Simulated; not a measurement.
# Pt4Sb4, a composed functional: a self-consistent calculation at fixed positions

Program: an electronic-structure code (development build), plane waves with its own PAW datasets. The cell is strained, with displaced atoms. It was generated, and needn't be a real material.

## Input

Lengths are in Å, energies in eV and positions fractional. Keys for the starting density, mixing and convergence are left out.

```yaml
crystal:
  lattice:
    - [5.850908, 3.484716, 0.146901]
    - [-2.032629, 3.62731, 0.006241]
    - [0.093375, 0.063478, 5.369074]
  atoms:
    - { symbol: Pt, position: [0.986114, 0.969785, 0.050691] }
    - { symbol: Pt, position: [0.534052, 0.484197, 0.005726] }
    - { symbol: Pt, position: [0.960163, 0.023229, 0.498439] }
    - { symbol: Pt, position: [0.502184, 0.521089, 0.492177] }
    - { symbol: Sb, position: [0.144624, 0.559652, 0.228285] }
    - { symbol: Sb, position: [0.630367, 0.918263, 0.247618] }
    - { symbol: Sb, position: [0.328291, 0.948605, 0.735217] }
    - { symbol: Sb, position: [0.83011, 0.51734, 0.762682] }
kpoints:
  mp_grid: { grid: [3, 4, 4], shift: [0.5, 0.5, 0.0] }
magnetization:
  spin_polarized: false
scf:
  occupations: { method: fermi_dirac }
  lower_state_search: "off"
hamiltonian:
  pseudopotentials: { kind: paw }
  xc:
    exchange: { pbe: { weight: 1.0, kappa: 0.901, mu: 0.2264 } }
    correlation: pbe
basis:
  ecutwfc: 420
```

## Result

- Free energy: -76114.0628 eV per cell, -9514.2578 eV per atom (its zero depends on the PAW datasets)
- Energy extrapolated to zero smearing: -76113.9969 eV per cell
- Valence electrons: 132
- k-points at the start of the run: 24
- Spin: not polarised

Electrons near each atom are the smooth valence density's integral over a sphere (radii in Å: Pt 1.40, Sb 1.40). The spheres may overlap, only waves up to 11 Å⁻¹ are summed, and the values aren't ionic charges.

| Atom | Electrons |
|---|---|
| Pt 1 | 17.59 |
| Pt 2 | 17.52 |
| Pt 3 | 17.33 |
| Pt 4 | 17.52 |
| Sb 5 | 13.51 |
| Sb 6 | 13.75 |
| Sb 7 | 13.23 |
| Sb 8 | 13.47 |

Long-wave Fourier components of the smooth valence density, as its integral over the cell times exp(-iG·r), in electrons:

| h k l | d, Å | Re | Im |
|---|---|---|---|
| 1 0 0 | 6.803 | -0.95 | 8.25 |
| 0 0 1 | 5.365 | 0.92 | -6.20 |
| 1 0 1 | 4.303 | 1.73 | -1.29 |
| 0 1 0 | 4.157 | -1.36 | 15.2 |
| 1 0 -1 | 4.128 | 1.66 | 3.39 |
| 1 1 0 | 3.589 | 29.4 | -4.09 |
| 1 -1 0 | 3.506 | 25.7 | -0.13 |
| 2 0 0 | 3.401 | 31.8 | -0.34 |
| 0 1 1 | 3.289 | 1.40 | -1.22 |
| 0 1 -1 | 3.282 | -8.18 | 4.15 |
| 1 1 1 | 3.017 | 26.3 | 3.53 |
| 1 -1 1 | 2.962 | 25.7 | -13.8 |
| 1 1 -1 | 2.950 | -29.0 | 3.39 |
| 2 0 1 | 2.930 | -31.6 | -19.9 |

This state isn't known to be the ground state.
